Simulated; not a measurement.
# HoTl3, PBE: a self-consistent calculation at fixed positions

Program: an electronic-structure code (development build), plane waves with its own PAW datasets. The cell is a known structure type with other elements put in, then strained and with its atoms displaced. It was generated, and needn't be a real material.

## Input

Lengths are in Å, energies in eV and positions fractional. Keys for the starting density, mixing and convergence are left out.

```yaml
crystal:
  lattice:
    - [4.666992, -0.013337, -0.003161]
    - [-0.013337, 4.739844, 0.075938]
    - [-0.003161, 0.075938, 4.734954]
  atoms:
    - { symbol: Ho, position: [0.997089, 0.987288, 0.020932] }
    - { symbol: Tl, position: [0.028361, 0.510337, 0.521725] }
    - { symbol: Tl, position: [0.490412, 0.02623, 0.514689] }
    - { symbol: Tl, position: [0.559571, 0.474779, 0.869076] }
kpoints:
  mp_grid: { grid: [4, 4, 4], shift: [0.0, 0.5, 0.0] }
magnetization:
  spin_polarized: false
scf:
  occupations: { method: fermi_dirac }
  lower_state_search: "off"
hamiltonian:
  pseudopotentials: { kind: paw }
  xc: pbe
basis:
  ecutwfc: 420
```

## Result

- Free energy: -45649.4075 eV per cell, -11412.3519 eV per atom (its zero depends on the PAW datasets)
- Energy extrapolated to zero smearing: -45649.0441 eV per cell
- Valence electrons: 60
- k-points at the start of the run: 32
- Spin: not polarised

Electrons near each atom are the smooth valence density's integral over a sphere (radii in Å: Ho 1.40, Tl 1.40). The spheres may overlap, only waves up to 11 Å⁻¹ are summed, and the values aren't ionic charges.

| Atom | Electrons |
|---|---|
| Ho 1 | 18.93 |
| Tl 2 | 11.42 |
| Tl 3 | 11.41 |
| Tl 4 | 11.47 |

Long-wave Fourier components of the smooth valence density, as its integral over the cell times exp(-iG·r), in electrons:

| h k l | d, Å | Re | Im |
|---|---|---|---|
| 0 1 0 | 4.738 | 7.22 | -1.15 |
| 0 0 1 | 4.733 | 4.10 | 7.15 |
| 1 0 0 | 4.667 | 7.78 | 1.57 |
| 0 1 1 | 3.404 | 10.4 | -6.82 |
| 1 -1 0 | 3.334 | 5.92 | -5.62 |
| 1 0 -1 | 3.325 | 11.4 | 10.8 |
| 1 0 1 | 3.321 | 7.81 | -2.78 |
| 1 1 0 | 3.316 | 6.78 | 2.43 |
| 0 1 -1 | 3.296 | 8.04 | 8.76 |
| 1 -1 -1 | 2.756 | 26.2 | -3.11 |
| 1 1 1 | 2.744 | 29.7 | -0.40 |
| 1 -1 1 | 2.696 | 30.0 | -1.35 |
| 1 1 -1 | 2.688 | 27.3 | -3.09 |
| 0 2 0 | 2.369 | 25.8 | 1.06 |

This state isn't known to be the ground state.
